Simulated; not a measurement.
# CaSnB2O6, r2SCAN: a self-consistent calculation at fixed positions

Program: an electronic-structure code (development build), plane waves with its own PAW datasets. The cell is strained, with displaced atoms. It was generated, and needn't be a real material. It carries a charge of -1 e.

## Input

Lengths are in Å, energies in eV and positions fractional. Keys for the starting density, mixing and convergence are left out.

```yaml
crystal:
  lattice:
    - [2.462955, 4.257575, 0.018558]
    - [-2.417971, 4.231604, 0.027168]
    - [-2.442466, 1.431002, 5.489477]
  atoms:
    - { symbol: Ca, position: [0.023633, 0.94851, 0.017901] }
    - { symbol: Sn, position: [0.542364, 0.948552, 0.523104] }
    - { symbol: B, position: [0.205563, 0.550566, 0.689034] }
    - { symbol: B, position: [0.752836, 0.500257, 0.253826] }
    - { symbol: O, position: [0.507433, 0.19615, 0.740626] }
    - { symbol: O, position: [0.297366, 0.76884, 0.710665] }
    - { symbol: O, position: [0.957739, 0.525221, 0.724559] }
    - { symbol: O, position: [0.461405, 0.762087, 0.289881] }
    - { symbol: O, position: [0.741693, 0.241573, 0.287838] }
    - { symbol: O, position: [0.003446, 0.476654, 0.262731] }
kpoints:
  mp_grid: { grid: [5, 5, 4], shift: [0.0, 0.5, 0.0] }
magnetization:
  spin_polarized: false
scf:
  occupations: { method: fermi_dirac }
  lower_state_search: "off"
hamiltonian:
  pseudopotentials: { kind: paw }
  xc: r2scan
total_charge: -1
basis:
  ecutwfc: 500
```

## Result

- Free energy: -11581.4131 eV per cell, -1158.1413 eV per atom (its zero depends on the PAW datasets)
- Energy extrapolated to zero smearing: -11581.3768 eV per cell
- Valence electrons: 67
- k-points at the start of the run: 51
- Spin: not polarised

Electrons near each atom are the smooth valence density's integral over a sphere (radii in Å: Ca 1.40, Sn 1.40, B 1.15, O 0.95). The spheres may overlap, only waves up to 11 Å⁻¹ are summed, and the values aren't ionic charges.

| Atom | Electrons |
|---|---|
| Ca 1 | 8.55 |
| Sn 2 | 12.87 |
| B 3 | 5.19 |
| B 4 | 6.95 |
| O 5 | 5.85 |
| O 6 | 5.98 |
| O 7 | 6.08 |
| O 8 | 5.91 |
| O 9 | 6.09 |
| O 10 | 6.14 |

Long-wave Fourier components of the smooth valence density, as the integral over the cell of the density times exp(-iG·r), in electrons:

| h k l | d, Å | Re | Im |
|---|---|---|---|
| 0 0 1 | 5.477 | -9.98 | 0.48 |
| 1 0 0 | 4.117 | -4.19 | 2.17 |
| 1 1 0 | 4.099 | -4.13 | -2.31 |
| 0 1 1 | 4.088 | -3.73 | 0.47 |
| 1 1 1 | 3.787 | 4.37 | -2.00 |
| 1 0 -1 | 3.772 | 6.84 | 0.58 |
| 0 1 0 | 3.735 | 5.12 | 5.73 |
| 1 0 1 | 2.957 | 21.5 | -5.49 |
| 0 1 2 | 2.953 | 23.8 | 2.10 |
| 1 1 -1 | 2.936 | 20.6 | 6.30 |
| 0 0 2 | 2.739 | -13.6 | -3.09 |
| 1 1 2 | 2.612 | 1.52 | 4.54 |
| 1 0 -2 | 2.597 | 2.00 | 1.22 |
| 0 1 -1 | 2.580 | 0.70 | -3.58 |

This state isn't known to be the ground state.
